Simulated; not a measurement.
# K2BeCo2Cl4, a composed functional: a self-consistent calculation at fixed positions

Program: an electronic-structure code (development build), plane waves with its own PAW datasets. The cell is a known structure type with other elements put in, at an estimated volume. It was generated, and needn't be a real material.

## Input

Lengths are in Å, energies in eV and positions fractional. Keys for the starting density, mixing and convergence are left out.

```yaml
crystal:
  lattice:
    - [-3.48748702, 3.48748702, 4.36596847]
    - [3.48748702, -3.48748702, 4.36596847]
    - [3.48748702, 3.48748702, -4.36596847]
  atoms:
    - { symbol: K, position: [0.75, 0.25, 0.5] }
    - { symbol: K, position: [0.25, 0.75, 0.5] }
    - { symbol: Be, position: [0.0, 0.0, 0.0] }
    - { symbol: Co, position: [0.1999, 0.1999, 0.0] }
    - { symbol: Co, position: [0.8001, 0.8001, 0.0] }
    - { symbol: Cl, position: [0.2406, 0.2406, 0.4812] }
    - { symbol: Cl, position: [0.2406, 0.7594, 0.0] }
    - { symbol: Cl, position: [0.7594, 0.7594, 0.5188] }
    - { symbol: Cl, position: [0.7594, 0.2406, 0.0] }
kpoints:
  mp_grid: { grid: [4, 4, 4], shift: [0.0, 0.0, 0.0] }
magnetization:
  spin_polarized: false
scf:
  occupations: { method: fermi_dirac }
  lower_state_search: "off"
hamiltonian:
  pseudopotentials: { kind: paw }
  xc: { exchange: r2scan, correlation: pbesol }
basis:
  ecutwfc: 500
```

## Result

- Free energy: -17803.3027 eV per cell, -1978.1447 eV per atom (its zero depends on the PAW datasets)
- Energy extrapolated to zero smearing: -17803.1347 eV per cell
- Valence electrons: 82
- k-points at the start of the run: 13
- Spin: not polarised

Electrons near each atom are the smooth valence density's integral over a sphere (radii in Å: K 1.40, Be 1.31, Co 1.39, Cl 1.28). The spheres may overlap, only waves up to 11 Å⁻¹ are summed, and the values aren't ionic charges.

| Atom | Electrons |
|---|---|
| K 1 | 7.81 |
| K 2 | 7.81 |
| Be 3 | 3.76 |
| Co 4 | 16.28 |
| Co 5 | 16.28 |
| Cl 6 | 6.21 |
| Cl 7 | 6.21 |
| Cl 8 | 6.21 |
| Cl 9 | 6.21 |

Long-wave Fourier components of the smooth valence density, as its integral over the cell times exp(-iG·r), in electrons:

| h k l | d, Å | Re | Im |
|---|---|---|---|
| 0 1 -1 | 5.450 | 12.2 | 0.00 |
| 1 0 0 | 5.450 | 12.2 | 0.00 |
| 0 1 0 | 5.450 | 12.2 | 0.00 |
| 1 0 -1 | 5.450 | 12.2 | 0.00 |
| 0 0 1 | 4.932 | 17.5 | 0.00 |
| 1 -1 0 | 4.932 | 17.5 | 0.00 |
| 1 1 -1 | 4.366 | -14.4 | 0.00 |
| 1 -1 1 | 3.487 | 22.5 | 0.00 |
| 1 -1 -1 | 3.487 | 22.5 | 0.00 |
| 1 1 0 | 3.269 | -9.53 | 0.00 |
| 1 1 -2 | 3.269 | -9.53 | 0.00 |
| 2 0 -1 | 3.269 | -9.53 | 0.00 |
| 0 2 -1 | 3.269 | -9.53 | 0.00 |
| 0 1 -2 | 2.938 | 7.68 | 0.00 |

This state isn't known to be the ground state.
